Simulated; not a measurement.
# Ga, PBEsol: a self-consistent calculation at fixed positions

Program: an electronic-structure code (development build), plane waves with its own PAW datasets. The cell is a known structure type with other elements put in, then strained and with its atoms displaced. It was generated, and needn't be a real material.

## Input

Lengths are in Å, energies in eV and positions fractional. Keys for the starting density, mixing and convergence are left out.

```yaml
crystal:
  lattice:
    - [-1.962065, 1.962573, 1.968069]
    - [1.962721, -1.960916, 1.96707]
    - [1.966421, 1.965272, -1.966413]
  atoms:
    - { symbol: Ga, position: [0.090115, 0.04596, 0.080785] }
kpoints:
  mp_grid: { grid: [6, 6, 6], shift: [0.0, 0.0, 0.0] }
magnetization:
  spin_polarized: false
scf:
  occupations: { method: fermi_dirac }
  lower_state_search: "off"
hamiltonian:
  pseudopotentials: { kind: paw }
  xc: pbesol
basis:
  ecutwfc: 420
```

## Result

- Free energy: -3742.6154 eV per cell, -3742.6154 eV per atom (its zero depends on the PAW datasets)
- Energy extrapolated to zero smearing: -3742.6024 eV per cell
- Valence electrons: 13
- k-points at the start of the run: 112
- Spin: not polarised

Electrons near each atom are the smooth valence density's integral over a sphere (radii in Å: Ga 1.40). The spheres may overlap, only waves up to 11 Å⁻¹ are summed, and the values aren't ionic charges.

| Atom | Electrons |
|---|---|
| Ga 1 | 11.50 |

Long-wave Fourier components of the smooth valence density, as its integral over the cell times exp(-iG·r), in electrons:

| h k l | d, Å | Re | Im |
|---|---|---|---|
| 1 0 0 | 2.781 | 7.28 | -4.63 |
| 0 0 1 | 2.781 | 7.54 | -4.19 |
| 0 1 0 | 2.781 | 8.27 | -2.46 |
| 1 0 -1 | 2.780 | 8.61 | -0.51 |
| 0 1 -1 | 2.779 | 8.42 | 1.87 |
| 1 -1 0 | 2.775 | 8.29 | -2.36 |
| 1 1 -1 | 1.968 | 6.47 | -2.34 |
| 1 -1 -1 | 1.965 | 6.69 | 1.57 |
| 1 -1 1 | 1.964 | 4.86 | -4.86 |
| 1 1 0 | 1.607 | 3.80 | -4.37 |
| 0 1 1 | 1.606 | 4.05 | -4.13 |
| 1 0 1 | 1.606 | 2.76 | -5.09 |
| 1 1 -2 | 1.606 | 5.71 | 0.92 |
| 2 0 -1 | 1.605 | 4.69 | -3.38 |

This state isn't known to be the ground state.
